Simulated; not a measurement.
# Bi2H2Ag2, PBEsol with spin-orbit coupling: a self-consistent calculation at fixed positions

Program: an electronic-structure code (development build), plane waves with its own PAW datasets. The cell is a known structure type with other elements put in, at an estimated volume. It was generated, and needn't be a real material.

## Input

Lengths are in Å, energies in eV and positions fractional. Keys for the starting density, mixing and convergence are left out.

```yaml
crystal:
  lattice:
    - [2.119588, 3.671233, 0.0]
    - [-2.119588, 3.671233, 0.0]
    - [0.0, 0.0, 7.384458]
  atoms:
    - { symbol: Bi, position: [0.3333, 0.3334, 0.25] }
    - { symbol: Bi, position: [0.6666, 0.6667, 0.75] }
    - { symbol: H, position: [0.0, 0.0, 0.0] }
    - { symbol: H, position: [0.0, 0.0, 0.5] }
    - { symbol: Ag, position: [0.3333, 0.3334, 0.75] }
    - { symbol: Ag, position: [0.6666, 0.6667, 0.25] }
kpoints:
  mp_grid: { grid: [5, 5, 3], shift: [0.0, 0.0, 0.5] }
magnetization:
  noncollinear: true
  spin_orbit: true
scf:
  occupations: { method: fermi_dirac }
hamiltonian:
  pseudopotentials: { kind: paw_fr }
  xc: pbesol
basis:
  ecutwfc: 420
```

## Result

- Free energy: -39638.7620 eV per cell, -6606.4603 eV per atom (its zero depends on the PAW datasets)
- Energy extrapolated to zero smearing: -39638.7300 eV per cell
- Valence electrons: 70
- k-points at the start of the run: 18
- Spin: spinor wavefunctions, with every site's spin moment under 0.01 μB

Electrons near each atom are the smooth valence density's integral over a sphere (radii in Å: Bi 1.40, H 0.66, Ag 1.40). The spheres may overlap, only waves up to 11 Å⁻¹ are summed, and the values aren't ionic charges.

| Atom | Electrons |
|---|---|
| Bi 1 | 13.13 |
| Bi 2 | 13.13 |
| H 3 | 0.46 |
| H 4 | 0.46 |
| Ag 5 | 18.47 |
| Ag 6 | 18.47 |

Long-wave Fourier components of the smooth valence density, as its integral over the cell times exp(-iG·r), in electrons:

| h k l | d, Å | Re | Im |
|---|---|---|---|
| 0 0 2 | 3.692 | -46.3 | 0.00 |
| 0 1 0 | 3.671 | -22.2 | 0.01 |
| 1 0 0 | 3.671 | -22.2 | -0.01 |
| 1 1 0 | 3.671 | -22.2 | 0.00 |
| 0 1 1 | 3.287 | 8.26 | 0.00 |
| 0 1 -1 | 3.287 | -8.26 | 0.00 |
| 1 0 1 | 3.287 | 8.26 | 0.00 |
| 1 0 -1 | 3.287 | -8.26 | 0.00 |
| 1 1 1 | 3.287 | -8.26 | 0.00 |
| 1 1 -1 | 3.287 | 8.26 | 0.00 |
| 0 1 2 | 2.603 | 19.0 | -0.01 |
| 0 1 -2 | 2.603 | 19.0 | -0.01 |
| 1 0 2 | 2.603 | 19.0 | 0.01 |
| 1 0 -2 | 2.603 | 19.0 | 0.01 |

This state isn't known to be the ground state.
